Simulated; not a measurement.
# Pb2S2Br, Hartree-Fock: a self-consistent calculation at fixed positions

Program: an electronic-structure code (development build), plane waves with its own PAW datasets. The cell is a known structure type with other elements put in, then strained and with its atoms displaced. It was generated, and needn't be a real material.

## Input

Lengths are in Å, energies in eV and positions fractional. Keys for the starting density, mixing and convergence are left out.

```yaml
crystal:
  lattice:
    - [-0.074007, 4.33083, 0.038238]
    - [4.369732, -0.074007, 0.175533]
    - [1.856056, 2.064845, -7.040656]
  atoms:
    - { symbol: Pb, position: [0.207222, 0.227266, 0.67375] }
    - { symbol: Pb, position: [0.766073, 0.815159, 0.29884] }
    - { symbol: S, position: [0.745498, 0.280565, 0.4915] }
    - { symbol: S, position: [0.214325, 0.700065, 0.550836] }
    - { symbol: Br, position: [0.526105, 0.504958, 0.96114] }
kpoints:
  mp_grid: { grid: [3, 3, 2], shift: [0, 0, 0] }
magnetization:
  spin_polarized: false
scf:
  occupations: { method: fermi_dirac }
hamiltonian:
  pseudopotentials: { kind: paw }
  xc: hf
basis:
  ecutwfc: 420
```

## Result

The hybrid ran on the mesh above. Its free energy and density were then corrected to a 4×4×3 mesh, by adding the change that a PBE run showed between the two meshes.

- Free energy: -28059.5883 eV per cell, -5611.9177 eV per atom (its zero depends on the PAW datasets)
- Valence electrons: 47
- k-points at the start of the run: 10
- Spin: not polarised

Electrons near each atom are the smooth valence density's integral over a sphere (radii in Å: Pb 1.40, S 1.32, Br 1.40). The spheres may overlap, only waves up to 11 Å⁻¹ are summed, and the values aren't ionic charges.

| Atom | Electrons |
|---|---|
| Pb 1 | 12.31 |
| Pb 2 | 11.90 |
| S 3 | 5.70 |
| S 4 | 5.87 |
| Br 5 | 6.10 |

Long-wave Fourier components of the smooth valence density, as its integral over the cell times exp(-iG·r), in electrons:

| h k l | d, Å | Re | Im |
|---|---|---|---|
| 0 0 1 | 7.129 | -13.4 | 2.07 |
| 0 1 0 | 4.265 | -1.34 | -0.65 |
| 1 0 0 | 4.165 | -0.16 | 1.24 |
| 1 0 1 | 4.119 | 12.1 | 2.28 |
| 0 1 1 | 4.075 | 11.0 | -1.69 |
| 0 0 2 | 3.564 | -2.44 | -2.08 |
| 0 1 -1 | 3.350 | -16.5 | 5.03 |
| 1 0 -1 | 3.232 | -20.3 | 0.94 |
| 1 0 2 | 3.169 | -17.2 | -4.14 |
| 1 -1 0 | 3.126 | 12.5 | 2.56 |
| 0 1 2 | 3.089 | -15.5 | -2.06 |
| 1 1 1 | 3.018 | 8.87 | 0.29 |
| 1 -1 1 | 2.910 | 3.50 | -1.37 |
| 1 1 0 | 2.852 | -5.42 | 1.09 |

This state isn't known to be the ground state.
